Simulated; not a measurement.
# EuGeS4Li2, r2SCAN: a self-consistent calculation at fixed positions

Program: an electronic-structure code (development build), plane waves with its own PAW datasets. The cell is disordered. It was generated, and needn't be a real material.

## Input

Lengths are in Å, energies in eV and positions fractional. Keys for the starting density, mixing and convergence are left out.

```yaml
crystal:
  lattice:
    - [6.211703, 0.154092, 0.099946]
    - [-0.332553, 5.277046, -0.206653]
    - [-0.342015, -0.173346, 5.596378]
  atoms:
    - { symbol: Eu, position: [0.867783, 0.925706, 0.254048] }
    - { symbol: Ge, position: [0.371622, 0.110993, 0.181286] }
    - { symbol: S, position: [0.615851, 0.000768, 0.736727] }
    - { symbol: S, position: [0.468926, 0.611953, 0.980603] }
    - { symbol: S, position: [0.64395, 0.42905, 0.446516] }
    - { symbol: S, position: [0.178836, 0.880623, 0.787534] }
    - { symbol: Li, position: [0.057453, 0.413721, 0.962425] }
    - { symbol: Li, position: [0.151301, 0.459449, 0.470823] }
kpoints:
  mp_grid: { grid: [3, 4, 3], shift: [0.0, 0.0, 0.0] }
magnetization:
  spin_polarized: false
scf:
  occupations: { method: fermi_dirac }
  lower_state_search: standard
hamiltonian:
  pseudopotentials: { kind: paw }
  xc: r2scan
basis:
  ecutwfc: 500
```

## Result

- Free energy: -17111.0461 eV per cell, -2138.8808 eV per atom (its zero depends on the PAW datasets)
- Energy extrapolated to zero smearing: -17110.9311 eV per cell
- Valence electrons: 61
- k-points at the start of the run: 19
- Spin: not polarised

Electrons near each atom are the smooth valence density's integral over a sphere (radii in Å: Eu 1.40, Ge 1.40, S 1.32, Li 1.40). The spheres may overlap, only waves up to 11 Å⁻¹ are summed, and the values aren't ionic charges.

| Atom | Electrons |
|---|---|
| Eu 1 | 14.61 |
| Ge 2 | 12.56 |
| S 3 | 5.04 |
| S 4 | 5.06 |
| S 5 | 5.07 |
| S 6 | 5.16 |
| Li 7 | 2.44 |
| Li 8 | 2.40 |

Long-wave Fourier components of the smooth valence density, as the integral over the cell of the density times exp(-iG·r), in electrons:

| h k l | d, Å | Re | Im |
|---|---|---|---|
| 1 0 0 | 6.202 | -4.89 | 0.48 |
| 0 0 1 | 5.591 | 5.67 | -16.4 |
| 0 1 0 | 5.275 | 17.4 | 0.64 |
| 1 0 -1 | 4.256 | -7.00 | -5.72 |
| 1 -1 0 | 4.104 | 7.74 | -5.16 |
| 1 0 1 | 4.056 | -0.28 | -8.95 |
| 0 1 -1 | 3.974 | 8.57 | 11.8 |
| 1 1 0 | 3.938 | -3.94 | 8.72 |
| 0 1 1 | 3.713 | -0.17 | -10.1 |
| 1 1 -1 | 3.350 | -11.7 | -8.91 |
| 1 -1 1 | 3.342 | -5.48 | -12.7 |
| 1 -1 -1 | 3.276 | 5.94 | 11.9 |
| 1 1 1 | 3.103 | 3.83 | 3.49 |
| 2 0 0 | 3.101 | -0.26 | 10.1 |

This state isn't known to be the ground state. Spin polarisation was switched off, and a magnetic state may lie much lower.
